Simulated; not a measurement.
# Ba4Ni4Sn4, PBE: a self-consistent calculation at fixed positions

Program: an electronic-structure code (development build), plane waves with its own PAW datasets. The cell is a known structure type with other elements put in, then strained and with its atoms displaced. It was generated, and needn't be a real material.

## Input

Lengths are in Å, energies in eV and positions fractional. Keys for the starting density, mixing and convergence are left out.

```yaml
crystal:
  lattice:
    - [5.998591, -0.048483, -0.111257]
    - [-0.034074, 4.194005, 0.020342]
    - [-0.223539, 0.058155, 12.267671]
  atoms:
    - { symbol: Ba, position: [0.111637, 0.238673, 0.355735] }
    - { symbol: Ba, position: [0.379149, 0.73614, 0.854563] }
    - { symbol: Ba, position: [0.620932, 0.258396, 0.152265] }
    - { symbol: Ba, position: [0.882205, 0.757369, 0.647821] }
    - { symbol: Ni, position: [0.096846, 0.252747, 0.043789] }
    - { symbol: Ni, position: [0.407134, 0.755919, 0.544401] }
    - { symbol: Ni, position: [0.584317, 0.254486, 0.455404] }
    - { symbol: Ni, position: [0.898161, 0.749379, 0.955656] }
    - { symbol: Sn, position: [0.372381, 0.245843, 0.624161] }
    - { symbol: Sn, position: [0.12215, 0.752797, 0.121435] }
    - { symbol: Sn, position: [0.863551, 0.234986, 0.881005] }
    - { symbol: Sn, position: [0.617335, 0.743817, 0.374601] }
kpoints:
  mp_grid: { grid: [3, 4, 2], shift: [0.5, 0.0, 0.0] }
magnetization:
  spin_polarized: false
scf:
  occupations: { method: fermi_dirac }
  lower_state_search: "off"
hamiltonian:
  pseudopotentials: { kind: paw }
  xc: pbe
basis:
  ecutwfc: 420
```

## Result

- Free energy: -71257.2773 eV per cell, -5938.1064 eV per atom (its zero depends on the PAW datasets)
- Energy extrapolated to zero smearing: -71257.1571 eV per cell
- Valence electrons: 168
- k-points at the start of the run: 14
- Spin: not polarised

Electrons near each atom are the smooth valence density's integral over a sphere (radii in Å: Ba 1.40, Ni 1.38, Sn 1.40). The spheres may overlap, only waves up to 11 Å⁻¹ are summed, and the values aren't ionic charges.

| Atom | Electrons |
|---|---|
| Ba 1 | 7.40 |
| Ba 2 | 7.40 |
| Ba 3 | 7.41 |
| Ba 4 | 7.40 |
| Ni 5 | 18.05 |
| Ni 6 | 17.99 |
| Ni 7 | 18.00 |
| Ni 8 | 18.09 |
| Sn 9 | 12.62 |
| Sn 10 | 12.63 |
| Sn 11 | 12.66 |
| Sn 12 | 12.62 |

Long-wave Fourier components of the smooth valence density, as its integral over the cell times exp(-iG·r), in electrons:

| h k l | d, Å | Re | Im |
|---|---|---|---|
| 0 0 1 | 12.261 | 0.30 | -0.30 |
| 0 0 2 | 6.130 | 50.1 | 0.39 |
| 1 0 0 | 5.995 | -1.62 | 0.07 |
| 1 0 -1 | 5.465 | 64.1 | 1.99 |
| 1 0 1 | 5.309 | 63.4 | 1.92 |
| 1 0 -2 | 4.367 | 33.9 | 0.75 |
| 1 0 2 | 4.210 | -33.5 | -2.08 |
| 0 1 0 | 4.194 | 0.72 | 0.03 |
| 0 0 3 | 4.087 | 1.31 | 0.87 |
| 0 1 1 | 3.979 | -5.67 | 1.31 |
| 0 1 -1 | 3.957 | 4.98 | -0.85 |
| 0 1 2 | 3.476 | 0.12 | -0.63 |
| 1 -1 0 | 3.462 | 2.15 | -0.50 |
| 0 1 -2 | 3.446 | -0.18 | 0.05 |

This state isn't known to be the ground state.
